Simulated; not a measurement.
# Nd2Si6Mg2, PBE: a self-consistent calculation at fixed positions

Program: an electronic-structure code (development build), plane waves with its own PAW datasets. The cell is a known structure type with other elements put in, then strained and with its atoms displaced. It was generated, and needn't be a real material.

## Input

Lengths are in Å, energies in eV and positions fractional. Keys for the starting density, mixing and convergence are left out.

```yaml
crystal:
  lattice:
    - [6.018665, 0.054448, 0.017217]
    - [-2.962179, 5.044202, -0.016859]
    - [0.015995, -0.00885, 5.883238]
  atoms:
    - { symbol: Nd, position: [0.343765, 0.676451, 0.754056] }
    - { symbol: Nd, position: [0.679153, 0.351143, 0.250938] }
    - { symbol: Si, position: [0.191552, 0.394656, 0.264421] }
    - { symbol: Si, position: [0.785723, 0.181243, 0.750669] }
    - { symbol: Si, position: [0.60564, 0.80466, 0.252677] }
    - { symbol: Si, position: [0.809244, 0.607317, 0.753542] }
    - { symbol: Si, position: [0.20404, 0.824992, 0.246886] }
    - { symbol: Si, position: [0.393419, 0.209223, 0.746936] }
    - { symbol: Mg, position: [0.000879, 0.007606, 0.984702] }
    - { symbol: Mg, position: [0.994108, 0.004073, 0.502668] }
kpoints:
  mp_grid: { grid: [4, 4, 3], shift: [0.0, 0.5, 0.0] }
magnetization:
  spin_polarized: false
scf:
  occupations: { method: fermi_dirac }
  lower_state_search: "off"
hamiltonian:
  pseudopotentials: { kind: paw }
  xc: pbe
basis:
  ecutwfc: 420
```

## Result

- Free energy: -22323.2651 eV per cell, -2232.3265 eV per atom (its zero depends on the PAW datasets)
- Energy extrapolated to zero smearing: -22322.8090 eV per cell
- Valence electrons: 72
- k-points at the start of the run: 24
- Spin: not polarised

Electrons near each atom are the smooth valence density's integral over a sphere (radii in Å: Nd 1.40, Si 1.40, Mg 1.40). The spheres may overlap, only waves up to 11 Å⁻¹ are summed, and the values aren't ionic charges.

| Atom | Electrons |
|---|---|
| Nd 1 | 11.63 |
| Nd 2 | 11.62 |
| Si 3 | 3.45 |
| Si 4 | 3.52 |
| Si 5 | 3.45 |
| Si 6 | 3.50 |
| Si 7 | 3.43 |
| Si 8 | 3.48 |
| Mg 9 | 9.52 |
| Mg 10 | 9.55 |

Long-wave Fourier components of the smooth valence density, as its integral over the cell times exp(-iG·r), in electrons:

| h k l | d, Å | Re | Im |
|---|---|---|---|
| 0 0 1 | 5.883 | -0.06 | 1.02 |
| 1 0 0 | 5.218 | 6.02 | 1.07 |
| 1 -1 0 | 5.134 | 6.59 | 0.65 |
| 0 1 0 | 5.071 | 6.14 | 0.23 |
| 1 0 1 | 3.910 | 9.99 | -0.70 |
| 1 0 -1 | 3.897 | -10.2 | -0.09 |
| 1 -1 1 | 3.881 | -10.6 | 0.58 |
| 1 -1 -1 | 3.856 | 10.2 | -0.89 |
| 0 1 -1 | 3.847 | 9.85 | -1.74 |
| 0 1 1 | 3.835 | -9.85 | 2.18 |
| 2 -1 0 | 3.009 | 25.7 | -0.04 |
| 1 1 0 | 2.971 | 25.2 | -2.22 |
| 0 0 2 | 2.942 | -4.96 | 1.73 |
| 1 -2 0 | 2.925 | 24.8 | 2.55 |

This state isn't known to be the ground state.
